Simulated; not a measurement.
# Ir3Mg, r2SCAN: a self-consistent calculation at fixed positions

Program: an electronic-structure code (development build), plane waves with its own PAW datasets. The cell is a known structure type with other elements put in, then strained and with its atoms displaced. It was generated, and needn't be a real material.

## Input

Lengths are in Å, energies in eV and positions fractional. Keys for the starting density, mixing and convergence are left out.

```yaml
crystal:
  lattice:
    - [3.813165, -0.025736, 0.099536]
    - [-0.025736, 3.894012, 0.091053]
    - [0.099536, 0.091053, 3.6484]
  atoms:
    - { symbol: Ir, position: [0.024557, 0.512663, 0.529867] }
    - { symbol: Ir, position: [0.516797, 0.920018, 0.560867] }
    - { symbol: Ir, position: [0.538654, 0.506047, 0.008506] }
    - { symbol: Mg, position: [0.949836, 0.968362, 0.91889] }
kpoints:
  mp_grid: { grid: [5, 5, 5], shift: [0.0, 0.5, 0.5] }
magnetization:
  spin_polarized: false
scf:
  occupations: { method: gaussian, width: 0.052 }
  lower_state_search: "off"
hamiltonian:
  pseudopotentials: { kind: paw }
  xc: r2scan
basis:
  ecutwfc: 500
```

## Result

- Free energy: -37769.1924 eV per cell, -9442.2981 eV per atom (its zero depends on the PAW datasets)
- Energy extrapolated to zero smearing: -37769.1895 eV per cell
- Valence electrons: 61
- k-points at the start of the run: 63
- Spin: not polarised

Electrons near each atom are the smooth valence density's integral over a sphere (radii in Å: Ir 1.40, Mg 1.40). The spheres may overlap, only waves up to 11 Å⁻¹ are summed, and the values aren't ionic charges.

| Atom | Electrons |
|---|---|
| Ir 1 | 16.52 |
| Ir 2 | 16.72 |
| Ir 3 | 16.61 |
| Mg 4 | 10.47 |

Long-wave Fourier components of the smooth valence density, as its integral over the cell times exp(-iG·r), in electrons:

| h k l | d, Å | Re | Im |
|---|---|---|---|
| 0 1 0 | 3.890 | -5.88 | 8.93 |
| 1 0 0 | 3.809 | -4.22 | 4.82 |
| 0 0 1 | 3.641 | -3.88 | 9.80 |
| 1 -1 0 | 2.743 | -0.84 | 4.87 |
| 0 1 1 | 2.726 | -4.12 | 1.82 |
| 1 0 1 | 2.706 | -4.55 | 6.47 |
| 1 1 0 | 2.701 | -2.49 | -0.52 |
| 0 1 -1 | 2.596 | 0.90 | -7.88 |
| 1 0 -1 | 2.564 | -2.08 | 2.33 |
| 1 1 1 | 2.248 | 22.9 | 0.22 |
| 1 -1 1 | 2.195 | 21.5 | -5.47 |
| 1 -1 -1 | 2.186 | 25.2 | -4.04 |
| 1 1 -1 | 2.098 | 22.5 | 2.69 |
| 0 2 0 | 1.945 | 18.6 | 5.53 |

This state isn't known to be the ground state.
